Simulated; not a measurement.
# Hf2Br8, revPBE: a self-consistent calculation at fixed positions

Program: an electronic-structure code (development build), plane waves with its own PAW datasets. The cell is a known structure type with other elements put in, then strained and with its atoms displaced. It was generated, and needn't be a real material.

## Input

Lengths are in Å, energies in eV and positions fractional. Keys for the starting density, mixing and convergence are left out.

```yaml
crystal:
  lattice:
    - [6.920857, -0.079058, -0.351818]
    - [-0.092179, 7.689587, 0.058]
    - [-2.539455, 0.071362, 6.528019]
  atoms:
    - { symbol: Hf, position: [0.50176, 0.337179, 0.257864] }
    - { symbol: Hf, position: [0.500792, 0.664692, 0.740111] }
    - { symbol: Br, position: [0.281121, 0.600306, 0.01712] }
    - { symbol: Br, position: [0.718572, 0.604674, 0.487288] }
    - { symbol: Br, position: [0.720186, 0.386813, 0.000699] }
    - { symbol: Br, position: [0.27517, 0.396427, 0.501343] }
    - { symbol: Br, position: [0.247016, 0.136478, 0.021945] }
    - { symbol: Br, position: [0.755502, 0.135441, 0.482237] }
    - { symbol: Br, position: [0.756111, 0.867346, 0.986662] }
    - { symbol: Br, position: [0.240852, 0.866257, 0.520162] }
kpoints:
  mp_grid: { grid: [3, 3, 3], shift: [0.0, 0.5, 0.0] }
magnetization:
  spin_polarized: false
scf:
  occupations: { method: fermi_dirac }
  lower_state_search: "off"
hamiltonian:
  pseudopotentials: { kind: paw }
  xc: revpbe
basis:
  ecutwfc: 420
```

## Result

- Free energy: -53775.2025 eV per cell, -5377.5202 eV per atom (its zero depends on the PAW datasets)
- Energy extrapolated to zero smearing: -53775.2025 eV per cell
- Valence electrons: 108
- k-points at the start of the run: 14
- Spin: not polarised

Electrons near each atom are the smooth valence density's integral over a sphere (radii in Å: Hf 1.40, Br 1.40). The spheres may overlap, only waves up to 11 Å⁻¹ are summed, and the values aren't ionic charges.

| Atom | Electrons |
|---|---|
| Hf 1 | 23.96 |
| Hf 2 | 23.84 |
| Br 3 | 6.12 |
| Br 4 | 6.14 |
| Br 5 | 6.10 |
| Br 6 | 6.13 |
| Br 7 | 6.17 |
| Br 8 | 6.18 |
| Br 9 | 6.14 |
| Br 10 | 6.16 |

Long-wave Fourier components of the smooth valence density, as its integral over the cell times exp(-iG·r), in electrons:

| h k l | d, Å | Re | Im |
|---|---|---|---|
| 0 1 0 | 7.688 | -27.7 | -0.39 |
| 0 0 1 | 6.390 | -2.50 | -1.32 |
| 1 0 0 | 6.322 | -49.6 | 0.33 |
| 1 0 -1 | 5.847 | 2.04 | -0.19 |
| 0 1 1 | 4.946 | -36.8 | 0.27 |
| 1 -1 0 | 4.923 | 25.4 | 0.22 |
| 0 1 -1 | 4.883 | 39.4 | -1.48 |
| 1 1 0 | 4.844 | 25.7 | 0.14 |
| 1 -1 -1 | 4.715 | 37.9 | 0.12 |
| 1 1 -1 | 4.594 | -40.2 | 1.18 |
| 0 2 0 | 3.844 | -16.6 | 0.41 |
| 1 0 1 | 3.786 | 2.07 | 0.27 |
| 1 0 -2 | 3.482 | 40.1 | -0.68 |
| 2 0 -1 | 3.449 | -1.87 | -0.09 |

This state isn't known to be the ground state.
